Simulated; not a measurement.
# Hf2Zn2Sb2, LDA: a self-consistent calculation at fixed positions

Program: an electronic-structure code (development build), plane waves with its own PAW datasets. The cell is a known structure type with other elements put in, at an estimated volume. It was generated, and needn't be a real material.

## Input

Lengths are in Å, energies in eV and positions fractional. Keys for the starting density, mixing and convergence are left out.

```yaml
crystal:
  lattice:
    - [4.246421, 0.0, 0.0]
    - [-2.123211, 3.677513, 0.0]
    - [0.0, 0.0, 9.821018]
  atoms:
    - { symbol: Hf, position: [0.0, 0.0, 0.0] }
    - { symbol: Hf, position: [0.0, 0.0, 0.5] }
    - { symbol: Zn, position: [0.3333, 0.6667, 0.75] }
    - { symbol: Zn, position: [0.6666, 0.3333, 0.25] }
    - { symbol: Sb, position: [0.3333, 0.6667, 0.25] }
    - { symbol: Sb, position: [0.6666, 0.3333, 0.75] }
kpoints:
  mp_grid: { grid: [5, 5, 2], shift: [0.0, 0.0, 0.5] }
magnetization:
  spin_polarized: false
scf:
  occupations: { method: fermi_dirac, width: 0.0398 }
  lower_state_search: "off"
hamiltonian:
  pseudopotentials: { kind: paw }
  xc: lda
basis:
  ecutwfc: 420
```

## Result

- Free energy: -50113.7115 eV per cell, -8352.2853 eV per atom (its zero depends on the PAW datasets)
- Energy extrapolated to zero smearing: -50113.6985 eV per cell
- Valence electrons: 106
- k-points at the start of the run: 9
- Spin: not polarised

Electrons near each atom are the smooth valence density's integral over a sphere (radii in Å: Hf 1.40, Zn 1.40, Sb 1.40). The spheres may overlap, only waves up to 11 Å⁻¹ are summed, and the values aren't ionic charges.

| Atom | Electrons |
|---|---|
| Hf 1 | 23.55 |
| Hf 2 | 23.55 |
| Zn 3 | 11.60 |
| Zn 4 | 11.60 |
| Sb 5 | 13.36 |
| Sb 6 | 13.36 |

Long-wave Fourier components of the smooth valence density, as its integral over the cell times exp(-iG·r), in electrons:

| h k l | d, Å | Re | Im |
|---|---|---|---|
| 0 0 2 | 4.910 | -0.97 | 0.00 |
| 0 1 0 | 3.678 | 19.0 | 0.00 |
| 1 0 0 | 3.678 | 19.0 | -0.01 |
| 1 -1 0 | 3.678 | 19.0 | -0.01 |
| 0 1 1 | 3.444 | 1.39 | 0.00 |
| 0 1 -1 | 3.444 | -1.39 | 0.00 |
| 1 0 1 | 3.444 | -1.39 | 0.00 |
| 1 0 -1 | 3.444 | 1.39 | 0.00 |
| 1 -1 1 | 3.444 | 1.39 | 0.00 |
| 1 -1 -1 | 3.444 | -1.39 | 0.00 |
| 0 1 2 | 2.944 | 51.0 | 0.00 |
| 0 1 -2 | 2.944 | 51.0 | 0.00 |
| 1 0 2 | 2.944 | 51.1 | 0.01 |
| 1 0 -2 | 2.944 | 51.1 | 0.01 |

This state isn't known to be the ground state.
